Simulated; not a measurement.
# Co3Cr3As3, PBEsol: a self-consistent calculation at fixed positions

Program: an electronic-structure code (development build), plane waves with its own PAW datasets. The cell is a known structure type with other elements put in, then strained and with its atoms displaced. It was generated, and needn't be a real material.

## Input

Lengths are in Å, energies in eV and positions fractional. Keys for the starting density, mixing and convergence are left out.

```yaml
crystal:
  lattice:
    - [6.438617, 0.001867, 0.001085]
    - [-3.217691, 5.610379, 0.006162]
    - [0.000632, 0.004509, 3.756562]
  atoms:
    - { symbol: Co, position: [0.232377, 0.983011, 0.969463] }
    - { symbol: Co, position: [0.729273, 0.737329, 0.033808] }
    - { symbol: Co, position: [0.016198, 0.268085, 0.986688] }
    - { symbol: Cr, position: [0.600961, 0.017472, 0.517855] }
    - { symbol: Cr, position: [0.368989, 0.401917, 0.506518] }
    - { symbol: Cr, position: [0.998647, 0.590857, 0.49772] }
    - { symbol: As, position: [0.99842, 0.00994, 0.48485] }
    - { symbol: As, position: [0.346207, 0.679586, 0.018479] }
    - { symbol: As, position: [0.646084, 0.309184, 0.928273] }
kpoints:
  mp_grid: { grid: [3, 3, 5], shift: [0.0, 0.0, 0.5] }
magnetization:
  spin_polarized: false
scf:
  occupations: { method: fermi_dirac, width: 0.128 }
  lower_state_search: "off"
hamiltonian:
  pseudopotentials: { kind: paw }
  xc: pbesol
basis:
  ecutwfc: 420
```

## Result

- Free energy: -39763.2696 eV per cell, -4418.1411 eV per atom (its zero depends on the PAW datasets)
- Energy extrapolated to zero smearing: -39762.7872 eV per cell
- Valence electrons: 138
- k-points at the start of the run: 23
- Spin: not polarised

Electrons near each atom are the smooth valence density's integral over a sphere (radii in Å: Co 1.39, Cr 1.40, As 1.40). The spheres may overlap, only waves up to 11 Å⁻¹ are summed, and the values aren't ionic charges.

| Atom | Electrons |
|---|---|
| Co 1 | 16.73 |
| Co 2 | 16.67 |
| Co 3 | 16.73 |
| Cr 4 | 13.21 |
| Cr 5 | 13.17 |
| Cr 6 | 13.01 |
| As 7 | 14.42 |
| As 8 | 14.36 |
| As 9 | 14.29 |

Long-wave Fourier components of the smooth valence density, as its integral over the cell times exp(-iG·r), in electrons:

| h k l | d, Å | Re | Im |
|---|---|---|---|
| 0 1 0 | 5.611 | 6.97 | -1.31 |
| 1 0 0 | 5.586 | 6.82 | -3.48 |
| 1 -1 0 | 5.583 | 6.15 | 3.84 |
| 0 0 1 | 3.757 | 19.5 | 4.96 |
| 1 1 0 | 3.235 | 3.89 | -6.02 |
| 1 -2 0 | 3.234 | 2.48 | -10.5 |
| 2 -1 0 | 3.219 | 7.87 | 2.69 |
| 0 1 1 | 3.125 | 7.68 | 5.17 |
| 1 0 1 | 3.119 | -4.23 | -3.86 |
| 0 1 -1 | 3.118 | -10.6 | 2.49 |
| 1 -1 -1 | 3.118 | -6.56 | 5.40 |
| 1 -1 1 | 3.115 | 4.96 | -6.38 |
| 1 0 -1 | 3.115 | -4.94 | 1.36 |
| 0 2 0 | 2.806 | -0.28 | -0.40 |

This state isn't known to be the ground state.
